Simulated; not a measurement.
# LaNi2Ir, PBE: a self-consistent calculation at fixed positions

Program: an electronic-structure code (development build), plane waves with its own PAW datasets. The cell is a known structure type with other elements put in, then strained and with its atoms displaced. It was generated, and needn't be a real material.

## Input

Lengths are in Å, energies in eV and positions fractional. Keys for the starting density, mixing and convergence are left out.

```yaml
crystal:
  lattice:
    - [4.147633, 0.067053, -0.076632]
    - [-2.015747, 3.519273, 0.038012]
    - [-2.150044, 1.150299, 5.14149]
  atoms:
    - { symbol: La, position: [0.076474, 0.014808, 0.027526] }
    - { symbol: Ni, position: [0.193026, 0.797086, 0.614626] }
    - { symbol: Ni, position: [0.761651, 0.220514, 0.397406] }
    - { symbol: Ir, position: [0.400418, 0.424865, 0.454632] }
kpoints:
  mp_grid: { grid: [5, 5, 4], shift: [0.0, 0.0, 0.0] }
magnetization:
  spin_polarized: false
scf:
  occupations: { method: fermi_dirac }
  lower_state_search: "off"
hamiltonian:
  pseudopotentials: { kind: paw }
  xc: pbe
basis:
  ecutwfc: 420
```

## Result

- Free energy: -29864.9340 eV per cell, -7466.2335 eV per atom (its zero depends on the PAW datasets)
- Energy extrapolated to zero smearing: -29864.8761 eV per cell
- Valence electrons: 64
- k-points at the start of the run: 51
- Spin: not polarised

Electrons near each atom are the smooth valence density's integral over a sphere (radii in Å: La 1.40, Ni 1.38, Ir 1.40). The spheres may overlap, only waves up to 11 Å⁻¹ are summed, and the values aren't ionic charges.

| Atom | Electrons |
|---|---|
| La 1 | 8.27 |
| Ni 2 | 17.95 |
| Ni 3 | 18.24 |
| Ir 4 | 16.31 |

Long-wave Fourier components of the smooth valence density, as its integral over the cell times exp(-iG·r), in electrons:

| h k l | d, Å | Re | Im |
|---|---|---|---|
| 0 0 1 | 5.101 | -31.2 | -4.32 |
| 1 0 0 | 3.508 | 1.44 | -8.21 |
| 1 -1 -1 | 3.464 | 5.50 | 3.27 |
| 0 1 0 | 3.459 | 1.82 | -5.99 |
| 1 0 -1 | 3.322 | -7.13 | -1.76 |
| 0 1 1 | 3.222 | -10.3 | 8.24 |
| 1 -1 0 | 3.167 | -10.2 | -5.00 |
| 1 -1 -2 | 2.637 | 17.0 | -1.92 |
| 0 1 -1 | 2.602 | 22.1 | 1.60 |
| 1 0 1 | 2.592 | 18.7 | 6.00 |
| 0 0 2 | 2.550 | 14.5 | 3.02 |
| 1 0 -2 | 2.378 | 18.2 | 4.35 |
| 0 1 2 | 2.319 | 21.7 | -10.2 |
| 1 -1 1 | 2.276 | 17.7 | -0.47 |

This state isn't known to be the ground state.
